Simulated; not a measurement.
# CuN2Be2, PBE: a self-consistent calculation at fixed positions

Program: an electronic-structure code (development build), plane waves with its own PAW datasets. The cell is a known structure type with other elements put in, at an estimated volume. It was generated, and needn't be a real material.

## Input

Lengths are in Å, energies in eV and positions fractional. Keys for the starting density, mixing and convergence are left out.

```yaml
crystal:
  lattice:
    - [1.438504, 2.491557, 0.0]
    - [-1.438504, 2.491557, 0.0]
    - [0.0, 0.0, 4.953208]
  atoms:
    - { symbol: Cu, position: [0.0, 0.0, 0.0] }
    - { symbol: "N", position: [0.33333, 0.33334, 0.2759] }
    - { symbol: "N", position: [0.66667, 0.66666, 0.7241] }
    - { symbol: Be, position: [0.33333, 0.33334, 0.622] }
    - { symbol: Be, position: [0.66667, 0.66666, 0.378] }
kpoints:
  mp_grid: { grid: [7, 7, 4], shift: [0.0, 0.0, 0.5] }
magnetization:
  spin_polarized: false
scf:
  occupations: { method: fermi_dirac }
  lower_state_search: "off"
hamiltonian:
  pseudopotentials: { kind: paw }
  xc: pbe
basis:
  ecutwfc: 420
```

## Result

- Free energy: -7579.7564 eV per cell, -1515.9513 eV per atom (its zero depends on the PAW datasets)
- Energy extrapolated to zero smearing: -7579.7103 eV per cell
- Valence electrons: 33
- k-points at the start of the run: 24
- Spin: not polarised

Electrons near each atom are the smooth valence density's integral over a sphere (radii in Å: Cu 1.40, N 1.02, Be 1.31). The spheres may overlap, only waves up to 11 Å⁻¹ are summed, and the values aren't ionic charges.

| Atom | Electrons |
|---|---|
| Cu 1 | 18.90 |
| N 2 | 5.15 |
| N 3 | 5.15 |
| Be 4 | 4.02 |
| Be 5 | 4.02 |

Long-wave Fourier components of the smooth valence density, as its integral over the cell times exp(-iG·r), in electrons:

| h k l | d, Å | Re | Im |
|---|---|---|---|
| 0 0 1 | 4.953 | 13.7 | 0.00 |
| 1 0 0 | 2.492 | 9.94 | 0.00 |
| 0 1 0 | 2.492 | 9.94 | 0.00 |
| 1 1 0 | 2.492 | 9.94 | 0.00 |
| 0 0 2 | 2.477 | 7.72 | 0.00 |
| 1 0 1 | 2.226 | 8.89 | 0.00 |
| 1 0 -1 | 2.226 | 17.0 | 0.00 |
| 0 1 1 | 2.226 | 8.89 | 0.00 |
| 0 1 -1 | 2.226 | 17.0 | 0.00 |
| 1 1 1 | 2.226 | 17.0 | 0.00 |
| 1 1 -1 | 2.226 | 8.89 | 0.00 |
| 1 0 2 | 1.756 | 12.6 | 0.00 |
| 1 0 -2 | 1.756 | 10.8 | 0.00 |
| 0 1 2 | 1.756 | 12.6 | 0.00 |

This state isn't known to be the ground state.
